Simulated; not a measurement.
# Li3Hg, PBE with spin-orbit coupling: a self-consistent calculation at fixed positions

Program: an electronic-structure code (development build), plane waves with its own PAW datasets. The cell is strained, with displaced atoms. It was generated, and needn't be a real material.

## Input

Lengths are in Å, energies in eV and positions fractional. Keys for the starting density, mixing and convergence are left out.

```yaml
crystal:
  lattice:
    - [0.006486, 3.253637, 3.239435]
    - [3.249195, 0.004116, 3.241805]
    - [3.246671, 3.253483, 0.006639]
  atoms:
    - { symbol: Li, position: [0.312854, 0.270245, 0.225327] }
    - { symbol: Li, position: [0.821625, 0.733579, 0.626926] }
    - { symbol: Hg, position: [0.00953, 0.021426, 0.011071] }
    - { symbol: Li, position: [0.476521, 0.504509, 0.549508] }
kpoints:
  mp_grid: { grid: [5, 5, 5], shift: [0.0, 0.0, 0.5] }
magnetization:
  noncollinear: true
  spin_orbit: true
scf:
  occupations: { method: fermi_dirac }
hamiltonian:
  pseudopotentials: { kind: paw_fr }
  xc: pbe
basis:
  ecutwfc: 420
```

## Result

- Free energy: -14468.8586 eV per cell, -3617.2146 eV per atom (its zero depends on the PAW datasets)
- Energy extrapolated to zero smearing: -14468.8290 eV per cell
- Valence electrons: 29
- k-points at the start of the run: 63
- Spin: spinor wavefunctions, with every site's spin moment under 0.01 μB

Electrons near each atom are the smooth valence density's integral over a sphere (radii in Å: Li 1.40, Hg 1.40). The spheres may overlap, only waves up to 11 Å⁻¹ are summed, and the values aren't ionic charges.

| Atom | Electrons |
|---|---|
| Li 1 | 2.75 |
| Li 2 | 2.93 |
| Hg 3 | 18.65 |
| Li 4 | 2.58 |

Long-wave Fourier components of the smooth valence density, as its integral over the cell times exp(-iG·r), in electrons:

| h k l | d, Å | Re | Im |
|---|---|---|---|
| 1 1 1 | 3.753 | 13.7 | -3.40 |
| 0 1 0 | 3.747 | 11.9 | -1.89 |
| 1 0 0 | 3.743 | 12.7 | -1.20 |
| 0 0 1 | 3.743 | 11.5 | -1.00 |
| 1 0 1 | 3.252 | 11.3 | -2.18 |
| 0 1 1 | 3.245 | 11.6 | -4.87 |
| 1 1 0 | 3.237 | 11.4 | -0.70 |
| 1 1 2 | 2.298 | 12.4 | -2.71 |
| 2 1 1 | 2.296 | 13.2 | -4.18 |
| 1 -1 0 | 2.295 | 13.8 | -0.27 |
| 1 2 1 | 2.295 | 12.9 | -3.93 |
| 0 1 -1 | 2.293 | 13.6 | -1.56 |
| 1 0 -1 | 2.288 | 12.6 | -1.49 |
| 2 1 2 | 1.961 | 3.64 | -2.49 |

This state isn't known to be the ground state.
